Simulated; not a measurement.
# Te4Be2, PBE0: a self-consistent calculation at fixed positions

Program: an electronic-structure code (development build), plane waves with its own PAW datasets. The cell is a known structure type with other elements put in, then strained and with its atoms displaced. It was generated, and needn't be a real material.

## Input

Lengths are in Å, energies in eV and positions fractional. Keys for the starting density, mixing and convergence are left out.

```yaml
crystal:
  lattice:
    - [0.023653, -0.027656, 5.485248]
    - [5.634544, 0.047702, 0.023614]
    - [2.850241, 5.36036, -2.756745]
  atoms:
    - { symbol: Te, position: [0.148322, 0.120767, 0.25306] }
    - { symbol: Te, position: [0.862826, 0.889346, 0.752666] }
    - { symbol: Te, position: [0.344726, 0.303517, 0.798721] }
    - { symbol: Te, position: [0.587915, 0.690091, 0.198079] }
    - { symbol: Be, position: [0.238748, 0.044821, 0.001192] }
    - { symbol: Be, position: [0.750347, 0.005507, 0.968539] }
kpoints:
  mp_grid: { grid: [2, 2, 2], shift: [0, 0, 0] }
magnetization:
  spin_polarized: false
scf:
  occupations: { method: fermi_dirac }
hamiltonian:
  pseudopotentials: { kind: paw }
  xc: pbe0
basis:
  ecutwfc: 420
```

## Result

The hybrid ran on the mesh above. Its free energy and density were then corrected to a 4×4×4 mesh, by adding the change that a PBE run showed between the two meshes.

- Free energy: -28115.0906 eV per cell, -4685.8484 eV per atom (its zero depends on the PAW datasets)
- Valence electrons: 68
- k-points at the start of the run: 8
- Spin: not polarised

Electrons near each atom are the smooth valence density's integral over a sphere (radii in Å: Te 1.40, Be 1.31). The spheres may overlap, only waves up to 11 Å⁻¹ are summed, and the values aren't ionic charges.

| Atom | Electrons |
|---|---|
| Te 1 | 14.09 |
| Te 2 | 14.11 |
| Te 3 | 14.40 |
| Te 4 | 14.13 |
| Be 5 | 3.55 |
| Be 6 | 2.52 |

Long-wave Fourier components of the smooth valence density, as its integral over the cell times exp(-iG·r), in electrons:

| h k l | d, Å | Re | Im |
|---|---|---|---|
| 0 0 1 | 5.322 | 10.9 | 0.34 |
| 0 1 1 | 5.015 | 5.55 | 1.27 |
| 0 1 0 | 4.945 | 12.7 | -1.20 |
| 1 0 -1 | 4.896 | -1.80 | -4.87 |
| 1 0 0 | 4.856 | -2.01 | -4.45 |
| 1 1 0 | 3.947 | -10.2 | -2.01 |
| 1 -1 -1 | 3.913 | 1.34 | -0.54 |
| 1 -1 -2 | 3.182 | -37.8 | -4.03 |
| 1 1 1 | 3.177 | -38.9 | -3.10 |
| 1 1 -1 | 3.163 | 33.7 | 2.15 |
| 1 -1 0 | 3.125 | 36.4 | 3.20 |
| 0 1 2 | 3.025 | 2.93 | 1.65 |
| 1 0 -2 | 2.993 | -8.21 | 0.52 |
| 0 1 -1 | 2.979 | -5.08 | -0.67 |

This state isn't known to be the ground state.
